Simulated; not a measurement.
# Ge6Mn6Sc, a composed functional: a self-consistent calculation at fixed positions

Program: an electronic-structure code (development build), plane waves with its own PAW datasets. The cell is a slab in vacuum. It was generated, and needn't be a real material.

## Input

Lengths are in Å, energies in eV and positions fractional. Keys for the starting density, mixing and convergence are left out.

```yaml
crystal:
  lattice:
    - [5.555649, 0.0, 0.0]
    - [0.128051, -7.984461, 0.0]
    - [0.0, 0.0, 20.02115642]
  atoms:
    - { symbol: Ge, position: [0.915899, 0.167029, 0.42999564] }
    - { symbol: Ge, position: [0.914085, 0.832192, 0.42791483] }
    - { symbol: Mn, position: [0.414328, 0.249028, 0.42866684] }
    - { symbol: Mn, position: [0.138314, 0.248446, 0.53699709] }
    - { symbol: Mn, position: [0.638735, 0.260903, 0.53521694] }
    - { symbol: Mn, position: [0.646938, 0.749444, 0.53893949] }
    - { symbol: Mn, position: [0.154101, 0.747702, 0.54144437] }
    - { symbol: Mn, position: [0.402176, 0.751835, 0.4276878] }
    - { symbol: Sc, position: [0.919602, 0.503694, 0.4245509] }
    - { symbol: Ge, position: [0.891727, 0.0092, 0.5754491] }
    - { symbol: Ge, position: [0.404806, 0.005747, 0.50197854] }
    - { symbol: Ge, position: [0.884958, 0.503315, 0.57501685] }
    - { symbol: Ge, position: [0.3975, 0.500747, 0.50143448] }
kpoints:
  mp_grid: { grid: [3, 3, 1], shift: [0.5, 0.0, 0.0] }
magnetization:
  spin_polarized: false
scf:
  occupations: { method: methfessel_paxton, width: 0.1464 }
  lower_state_search: "off"
hamiltonian:
  pseudopotentials: { kind: paw }
  xc: { exchange: { b88: 0.12, rpw86: 0.88 }, correlation: lda }
efield:
  axis: 3
  dipole_correction: true
basis:
  ecutwfc: 420
```

## Result

- Free energy: -52010.7790 eV per cell, -4000.8292 eV per atom (its zero depends on the PAW datasets)
- Energy extrapolated to zero smearing: -52010.7662 eV per cell
- Valence electrons: 185
- k-points at the start of the run: 5
- Spin: not polarised

Electrons near each atom are the smooth valence density's integral over a sphere (radii in Å: Ge 1.40, Mn 1.40, Sc 1.40). The spheres may overlap, only waves up to 11 Å⁻¹ are summed, and the values aren't ionic charges.

| Atom | Electrons |
|---|---|
| Ge 1 | 12.91 |
| Ge 2 | 12.88 |
| Mn 3 | 14.37 |
| Mn 4 | 14.58 |
| Mn 5 | 14.63 |
| Mn 6 | 14.53 |
| Mn 7 | 14.47 |
| Mn 8 | 14.31 |
| Sc 9 | 9.47 |
| Ge 10 | 12.87 |
| Ge 11 | 13.11 |
| Ge 12 | 12.96 |
| Ge 13 | 13.21 |

Long-wave Fourier components of the smooth valence density, as its integral over the cell times exp(-iG·r), in electrons:

| h k l | d, Å | Re | Im |
|---|---|---|---|
| 0 0 1 | 20.021 | -171 | -2.79 |
| 0 0 2 | 10.011 | 135 | 2.94 |
| 0 1 0 | 7.984 | 2.26 | -0.60 |
| 0 1 1 | 7.416 | -2.21 | -0.61 |
| 0 1 -1 | 7.416 | -1.91 | 2.31 |
| 0 0 3 | 6.674 | -84.3 | 1.05 |
| 0 1 2 | 6.242 | 1.83 | 1.27 |
| 0 1 -2 | 6.242 | 1.09 | -4.27 |
| 1 0 0 | 5.555 | 5.15 | 3.65 |
| 1 0 1 | 5.353 | -7.81 | 3.62 |
| 1 0 -1 | 5.353 | 3.29 | -6.98 |
| 0 1 3 | 5.121 | -1.18 | -1.39 |
| 0 1 -3 | 5.121 | 0.19 | 6.09 |
| 0 0 4 | 5.005 | 32.6 | -9.06 |

This state isn't known to be the ground state.
